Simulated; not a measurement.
# TaF3, PBE: a self-consistent calculation at fixed positions

Program: an electronic-structure code (development build), plane waves with its own PAW datasets. The cell is strained, with displaced atoms. It was generated, and needn't be a real material.

## Input

Lengths are in Å, energies in eV and positions fractional. Keys for the starting density, mixing and convergence are left out.

```yaml
crystal:
  lattice:
    - [3.966987, 0.022916, 0.103935]
    - [0.022916, 3.724645, 0.096327]
    - [0.103935, 0.096327, 4.095139]
  atoms:
    - { symbol: Ta, position: [0.001794, 0.997453, 0.992752] }
    - { symbol: F, position: [0.50286, 0.99638, 0.006054] }
    - { symbol: F, position: [0.006069, 0.482765, 0.990785] }
    - { symbol: F, position: [0.999484, 0.007565, 0.500982] }
kpoints:
  mp_grid: { grid: [5, 5, 5], shift: [0.0, 0.5, 0.0] }
magnetization:
  spin_polarized: false
scf:
  occupations: { method: fermi_dirac }
  lower_state_search: "off"
hamiltonian:
  pseudopotentials: { kind: paw }
  xc: pbe
basis:
  ecutwfc: 420
```

## Result

- Free energy: -12357.5658 eV per cell, -3089.3914 eV per atom (its zero depends on the PAW datasets)
- Energy extrapolated to zero smearing: -12357.5231 eV per cell
- Valence electrons: 34
- k-points at the start of the run: 63
- Spin: not polarised

Electrons near each atom are the smooth valence density's integral over a sphere (radii in Å: Ta 1.40, F 0.96). The spheres may overlap, only waves up to 11 Å⁻¹ are summed, and the values aren't ionic charges.

| Atom | Electrons |
|---|---|
| Ta 1 | 12.26 |
| F 2 | 6.81 |
| F 3 | 6.93 |
| F 4 | 6.77 |

Long-wave Fourier components of the smooth valence density, as its integral over the cell times exp(-iG·r), in electrons:

| h k l | d, Å | Re | Im |
|---|---|---|---|
| 0 0 1 | 4.087 | 14.7 | 0.55 |
| 1 0 0 | 3.963 | 14.5 | -0.20 |
| 0 1 0 | 3.721 | 14.1 | -0.65 |
| 1 0 1 | 2.921 | 1.05 | 0.65 |
| 0 1 1 | 2.821 | 0.98 | -0.28 |
| 1 0 -1 | 2.775 | 0.73 | -1.00 |
| 1 1 0 | 2.726 | 0.76 | -0.59 |
| 1 -1 0 | 2.699 | 0.75 | 1.06 |
| 0 1 -1 | 2.687 | 0.65 | 0.09 |
| 1 1 1 | 2.346 | -9.04 | 0.04 |
| 1 -1 -1 | 2.253 | -8.87 | 0.34 |
| 1 -1 1 | 2.252 | -8.91 | 0.64 |
| 1 1 -1 | 2.197 | -8.86 | -0.26 |
| 0 0 2 | 2.044 | 15.9 | 0.45 |

This state isn't known to be the ground state.
